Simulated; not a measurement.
# BaGaSn, ωPBEh: a self-consistent calculation at fixed positions

Program: an electronic-structure code (development build), plane waves with its own PAW datasets. The cell is a crystal's, with a point defect. It was generated, and needn't be a real material.

## Input

Lengths are in Å, energies in eV and positions fractional. Keys for the starting density, mixing and convergence are left out.

```yaml
crystal:
  lattice:
    - [4.450924, -0.039895, -0.057585]
    - [-2.260012, 3.83368, 0.036337]
    - [-0.066919, 0.010124, 5.060176]
  atoms:
    - { symbol: Ba, position: [0.000855, 0.999164, 0.020187] }
    - { symbol: Ga, position: [0.664072, 0.341897, 0.546854] }
    - { symbol: Sn, position: [0.302496, 0.650425, 0.461028] }
kpoints:
  mp_grid: { grid: [3, 3, 2], shift: [0, 0, 0] }
magnetization:
  spin_polarized: false
scf:
  occupations: { method: cold, width: 0.037 }
hamiltonian:
  pseudopotentials: { kind: paw }
  xc: wpbeh
basis:
  ecutwfc: 420
```

## Result

The hybrid ran on the mesh above. Its free energy and density were then corrected to a 5×5×4 mesh, by adding the change that a PBE run showed between the two meshes.

- Free energy: -15760.2984 eV per cell, -5253.4328 eV per atom (its zero depends on the PAW datasets)
- Valence electrons: 37
- k-points at the start of the run: 10
- Spin: not polarised

Electrons near each atom are the smooth valence density's integral over a sphere (radii in Å: Ba 1.40, Ga 1.40, Sn 1.40). The spheres may overlap, only waves up to 11 Å⁻¹ are summed, and the values aren't ionic charges.

| Atom | Electrons |
|---|---|
| Ba 1 | 7.39 |
| Ga 2 | 12.16 |
| Sn 3 | 12.49 |

Long-wave Fourier components of the smooth valence density, as the integral over the cell of the density times exp(-iG·r), in electrons:

| h k l | d, Å | Re | Im |
|---|---|---|---|
| 0 0 1 | 5.059 | -15.2 | -0.31 |
| 1 -1 0 | 3.873 | -5.30 | -1.23 |
| 1 0 0 | 3.813 | -3.60 | -0.54 |
| 0 1 0 | 3.813 | -6.46 | -0.61 |
| 1 -1 -1 | 3.113 | 8.11 | 1.72 |
| 1 0 -1 | 3.076 | 15.0 | 1.26 |
| 0 1 1 | 3.050 | 16.9 | 0.15 |
| 0 1 -1 | 3.040 | 9.04 | 1.58 |
| 1 -1 1 | 3.040 | 16.0 | 0.86 |
| 1 0 1 | 3.015 | 6.31 | -1.11 |
| 0 0 2 | 2.529 | 15.0 | -1.87 |
| 2 -1 0 | 2.225 | 14.7 | 2.28 |
| 1 -2 0 | 2.224 | 14.9 | 0.84 |
| 1 1 0 | 2.190 | 14.4 | 1.41 |

This state isn't known to be the ground state.
